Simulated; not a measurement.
# SnLiMgPd, PBE with spin-orbit coupling: a self-consistent calculation at fixed positions

Program: an electronic-structure code (development build), plane waves with its own PAW datasets. The cell is strained, with displaced atoms. It was generated, and needn't be a real material.

## Input

Lengths are in Å, energies in eV and positions fractional. Keys for the starting density, mixing and convergence are left out.

```yaml
crystal:
  lattice:
    - [-0.03727, 3.173901, 3.304754]
    - [3.164446, -0.001451, 3.268935]
    - [3.220736, 3.194373, -0.057741]
  atoms:
    - { symbol: Sn, position: [0.049467, 0.979151, 0.00546] }
    - { symbol: Li, position: [0.753323, 0.726472, 0.723004] }
    - { symbol: Mg, position: [0.497943, 0.468495, 0.522745] }
    - { symbol: Pd, position: [0.235821, 0.272578, 0.255128], spin: 1, spin_axis: [0.70995, 0.70414, -0.01273] }
kpoints:
  mp_grid: { grid: [5, 5, 5], shift: [0.0, 0.0, 0.5] }
magnetization:
  noncollinear: true
  spin_orbit: true
scf:
  occupations: { method: fermi_dirac, width: 0.0445 }
hamiltonian:
  pseudopotentials: { kind: paw_fr }
  xc: pbe
basis:
  ecutwfc: 420
```

## Result

- Free energy: -15131.8930 eV per cell, -3782.9733 eV per atom (its zero depends on the PAW datasets)
- Energy extrapolated to zero smearing: -15131.8906 eV per cell
- Valence electrons: 45
- k-points at the start of the run: 125
- Spin: spinor wavefunctions, with every site's spin moment under 0.01 μB

Electrons near each atom are the smooth valence density's integral over a sphere (radii in Å: Sn 1.40, Li 1.40, Mg 1.40, Pd 1.40). The spheres may overlap, only waves up to 11 Å⁻¹ are summed, and the values aren't ionic charges.

| Atom | Electrons |
|---|---|
| Sn 1 | 12.39 |
| Li 2 | 2.89 |
| Mg 3 | 9.02 |
| Pd 4 | 17.40 |

Long-wave Fourier components of the smooth valence density, as the integral over the cell of the density times exp(-iG·r), in electrons:

| h k l | d, Å | Re | Im |
|---|---|---|---|
| 0 0 1 | 3.787 | 1.20 | -10.8 |
| 1 0 0 | 3.755 | 2.69 | -14.5 |
| 0 1 0 | 3.702 | -0.33 | -11.5 |
| 1 1 1 | 3.700 | 3.42 | 8.84 |
| 1 1 0 | 3.315 | 1.44 | 0.38 |
| 0 1 1 | 3.210 | 1.96 | 2.76 |
| 1 0 1 | 3.185 | 1.19 | -4.84 |
| 1 0 -1 | 2.340 | 22.8 | 0.05 |
| 0 1 -1 | 2.304 | 22.4 | 2.09 |
| 2 1 1 | 2.289 | 21.8 | -2.11 |
| 1 2 1 | 2.274 | 22.0 | -0.17 |
| 1 1 2 | 2.268 | 22.1 | -2.26 |
| 1 -1 0 | 2.254 | 21.5 | -1.99 |
| 1 1 -1 | 2.006 | -0.35 | -8.65 |

This state isn't known to be the ground state.
